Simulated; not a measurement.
# Eu4As8, r2SCAN: a self-consistent calculation at fixed positions

Program: an electronic-structure code (development build), plane waves with its own PAW datasets. The cell is a known structure type with other elements put in, then strained and with its atoms displaced. It was generated, and needn't be a real material.

## Input

Lengths are in Å, energies in eV and positions fractional. Keys for the starting density, mixing and convergence are left out.

```yaml
crystal:
  lattice:
    - [7.402227, 0.055035, -0.02749]
    - [0.029754, 3.900078, -0.025909]
    - [-0.037007, -0.064514, 9.866904]
  atoms:
    - { symbol: Eu, position: [0.292442, 0.220526, 0.159625] }
    - { symbol: Eu, position: [0.217717, 0.74003, 0.668487] }
    - { symbol: Eu, position: [0.790252, 0.240379, 0.334304] }
    - { symbol: Eu, position: [0.724564, 0.770889, 0.823378] }
    - { symbol: As, position: [0.912188, 0.201739, 0.659084] }
    - { symbol: As, position: [0.584095, 0.740303, 0.153161] }
    - { symbol: As, position: [0.404923, 0.248801, 0.858815] }
    - { symbol: As, position: [0.114821, 0.771399, 0.356135] }
    - { symbol: As, position: [0.900761, 0.233934, 0.034629] }
    - { symbol: As, position: [0.608011, 0.719284, 0.548828] }
    - { symbol: As, position: [0.396793, 0.251217, 0.463697] }
    - { symbol: As, position: [0.108397, 0.73348, 0.965084] }
kpoints:
  mp_grid: { grid: [3, 5, 2], shift: [0.5, 0.5, 0.0] }
magnetization:
  spin_polarized: false
scf:
  occupations: { method: cold, width: 0.1155 }
hamiltonian:
  pseudopotentials: { kind: paw }
  xc: r2scan
basis:
  ecutwfc: 500
```

## Result

- Free energy: -74017.9778 eV per cell, -6168.1648 eV per atom (its zero depends on the PAW datasets)
- Energy extrapolated to zero smearing: -74017.9853 eV per cell
- Valence electrons: 188
- k-points at the start of the run: 16
- Spin: not polarised

Electrons near each atom are the smooth valence density's integral over a sphere (radii in Å: Eu 1.40, As 1.40). The spheres may overlap, only waves up to 11 Å⁻¹ are summed, and the values aren't ionic charges.

| Atom | Electrons |
|---|---|
| Eu 1 | 14.72 |
| Eu 2 | 14.70 |
| Eu 3 | 14.64 |
| Eu 4 | 14.74 |
| As 5 | 14.08 |
| As 6 | 14.01 |
| As 7 | 13.99 |
| As 8 | 13.98 |
| As 9 | 14.02 |
| As 10 | 14.04 |
| As 11 | 13.99 |
| As 12 | 14.05 |

Long-wave Fourier components of the smooth valence density, as its integral over the cell times exp(-iG·r), in electrons:

| h k l | d, Å | Re | Im |
|---|---|---|---|
| 0 0 1 | 9.866 | 0.80 | 2.24 |
| 1 0 0 | 7.401 | -0.63 | -2.86 |
| 1 0 -1 | 5.941 | 11.1 | -3.59 |
| 1 0 1 | 5.900 | 6.20 | 1.17 |
| 0 0 2 | 4.933 | 2.43 | -1.65 |
| 1 0 -2 | 4.119 | 1.12 | -6.58 |
| 1 0 2 | 4.091 | -0.98 | -1.82 |
| 0 1 0 | 3.900 | 5.77 | 0.31 |
| 2 0 0 | 3.701 | -12.7 | 2.24 |
| 0 1 -1 | 3.643 | 14.1 | -1.75 |
| 0 1 1 | 3.610 | -12.3 | -2.68 |
| 2 0 -1 | 3.473 | 9.49 | 3.32 |
| 1 1 0 | 3.471 | 6.46 | 0.62 |
| 2 0 1 | 3.457 | -4.15 | 2.68 |

This state isn't known to be the ground state.
